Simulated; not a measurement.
# B8Ge4Ca2, PBEsol: a self-consistent calculation at fixed positions

Program: an electronic-structure code (development build), plane waves with its own PAW datasets. The cell is a known structure type with other elements put in, at an estimated volume, with no exact symmetry. It was generated, and needn't be a real material.

## Input

Lengths are in Å, energies in eV and positions fractional. Keys for the starting density, mixing and convergence are left out.

```yaml
crystal:
  lattice:
    - [5.59652154, -0.02243165, -0.01792425]
    - [-0.01519184, 3.80274241, 0.0079105]
    - [-1.42229376, 0.02015515, 6.96302137]
  atoms:
    - { symbol: B, position: [0.642242, 0.244846, 0.083685] }
    - { symbol: B, position: [0.345244, 0.72818, 0.917398] }
    - { symbol: B, position: [0.132111, 0.264542, 0.048053] }
    - { symbol: B, position: [0.879641, 0.737778, 0.93291] }
    - { symbol: Ge, position: [0.334072, 0.237921, 0.907494] }
    - { symbol: Ge, position: [0.646577, 0.72605, 0.115153] }
    - { symbol: Ca, position: [0.753692, 0.235462, 0.42794] }
    - { symbol: Ca, position: [0.266581, 0.754773, 0.569344] }
    - { symbol: B, position: [0.558091, 0.258625, 0.702253] }
    - { symbol: B, position: [0.471429, 0.751577, 0.309047] }
    - { symbol: B, position: [0.040557, 0.218413, 0.697599] }
    - { symbol: B, position: [0.953383, 0.743477, 0.295131] }
    - { symbol: Ge, position: [0.844648, 0.261196, 0.868398] }
    - { symbol: Ge, position: [0.157142, 0.719457, 0.119528] }
kpoints:
  mp_grid: { grid: [4, 5, 3], shift: [0.0, 0.0, 0.0] }
magnetization:
  spin_polarized: false
scf:
  occupations: { method: methfessel_paxton, width: 0.0107 }
  lower_state_search: "off"
hamiltonian:
  pseudopotentials: { kind: paw }
  xc: pbesol
basis:
  ecutwfc: 420
```

## Result

- Free energy: -21793.0146 eV per cell, -1556.6439 eV per atom (its zero depends on the PAW datasets)
- Energy extrapolated to zero smearing: -21793.0145 eV per cell
- Valence electrons: 100
- k-points at the start of the run: 31
- Spin: not polarised

Electrons near each atom are the smooth valence density's integral over a sphere (radii in Å: B 1.15, Ge 1.40, Ca 1.40). The spheres may overlap, only waves up to 11 Å⁻¹ are summed, and the values aren't ionic charges.

| Atom | Electrons |
|---|---|
| B 1 | 3.41 |
| B 2 | 3.49 |
| B 3 | 3.96 |
| B 4 | 3.39 |
| Ge 5 | 15.05 |
| Ge 6 | 14.83 |
| Ca 7 | 9.04 |
| Ca 8 | 8.95 |
| B 9 | 2.96 |
| B 10 | 3.01 |
| B 11 | 3.11 |
| B 12 | 3.06 |
| Ge 13 | 14.97 |
| Ge 14 | 14.86 |

Long-wave Fourier components of the smooth valence density, as its integral over the cell times exp(-iG·r), in electrons:

| h k l | d, Å | Re | Im |
|---|---|---|---|
| 0 0 1 | 6.958 | 28.6 | -0.62 |
| 1 0 0 | 5.480 | -0.13 | -0.60 |
| 1 0 -1 | 4.806 | -5.02 | -4.25 |
| 1 0 1 | 3.934 | 4.76 | -0.55 |
| 0 1 0 | 3.803 | -3.13 | -0.23 |
| 0 0 2 | 3.479 | 12.3 | -0.32 |
| 0 1 1 | 3.343 | 21.1 | 1.46 |
| 0 1 -1 | 3.331 | -28.3 | -2.97 |
| 1 0 -2 | 3.251 | 6.84 | -6.59 |
| 1 -1 0 | 3.134 | -12.7 | 1.43 |
| 1 1 0 | 3.114 | 11.1 | -2.18 |
| 1 -1 -1 | 2.995 | 10.8 | -0.47 |
| 1 1 -1 | 2.969 | -15.2 | -1.13 |
| 2 0 -1 | 2.747 | 19.1 | -0.60 |

This state isn't known to be the ground state.
